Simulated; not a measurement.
# CoB2, r2SCAN: a self-consistent calculation at fixed positions

Program: an electronic-structure code (development build), plane waves with its own PAW datasets. The system is an isolated atom, molecule or cluster in a periodic box.

## Input

Lengths are in Å, energies in eV and positions fractional. Keys for the starting density, mixing and convergence are left out.

```yaml
crystal:
  lattice:
    - [13.243769, 0.0, 0.0]
    - [0.0, 13.243769, 0.0]
    - [0.0, 0.0, 13.243769]
  atoms:
    - { symbol: Co, position: [0.5, 0.5, 0.5], spin: 3 }
    - { symbol: B, position: [0.534827564, 0.619714367, 0.423609346] }
    - { symbol: B, position: [0.534827564, 0.380285633, 0.423609346] }
kpoints:
  mp_grid: { grid: [1, 1, 1], shift: [0.0, 0.0, 0.0] }
magnetization:
  spin_polarized: true
scf:
  occupations: { method: fermi_dirac }
hamiltonian:
  pseudopotentials: { kind: paw }
  xc: r2scan
basis:
  ecutwfc: 500
```

## Result

- Free energy: -5433.5741 eV per cell, -1811.1914 eV per atom (its zero depends on the PAW datasets)
- Energy extrapolated to zero smearing: -5433.5726 eV per cell
- Valence electrons: 23
- k-points at the start of the run: 1 (the crystal's symmetry wasn't imposed)
- Spin: collinear
- Total spin moment of the cell: about 1.0 μB

Electrons near each atom are the smooth valence density's integral over a sphere (radii in Å: Co 1.39, B 1.15). The spheres may overlap, only waves up to 11 Å⁻¹ are summed, and the values aren't ionic charges. The spin moments are the program's own, from other spheres that don't overlap.

| Atom | Electrons | Spin moment, μB |
|---|---|---|
| Co 1 | 16.52 | 1.50 |
| B 2 | 2.20 | -0.36 |
| B 3 | 2.20 | -0.04 |

Long-wave Fourier components of the smooth valence density, as its integral over the cell times exp(-iG·r), in electrons:

| h k l | d, Å | Re | Im |
|---|---|---|---|
| 0 0 1 | 13.244 | -21.7 | -2.76 |
| 0 1 0 | 13.244 | -20.8 | -0.05 |
| 1 0 0 | 13.244 | -22.3 | 1.30 |
| 0 1 1 | 9.365 | 19.8 | 1.94 |
| 0 1 -1 | 9.365 | 19.8 | -1.87 |
| 1 0 1 | 9.365 | 21.7 | 1.48 |
| 1 0 -1 | 9.365 | 20.5 | -3.66 |
| 1 1 0 | 9.365 | 20.2 | -0.85 |
| 1 -1 0 | 9.365 | 20.2 | -0.94 |
| 1 1 1 | 7.646 | -19.7 | -1.06 |
| 1 1 -1 | 7.646 | -18.9 | 2.50 |
| 1 -1 1 | 7.646 | -19.7 | -0.98 |
| 1 -1 -1 | 7.646 | -18.9 | 2.56 |
| 0 0 2 | 6.622 | 18.6 | 4.23 |

This state isn't known to be the ground state.
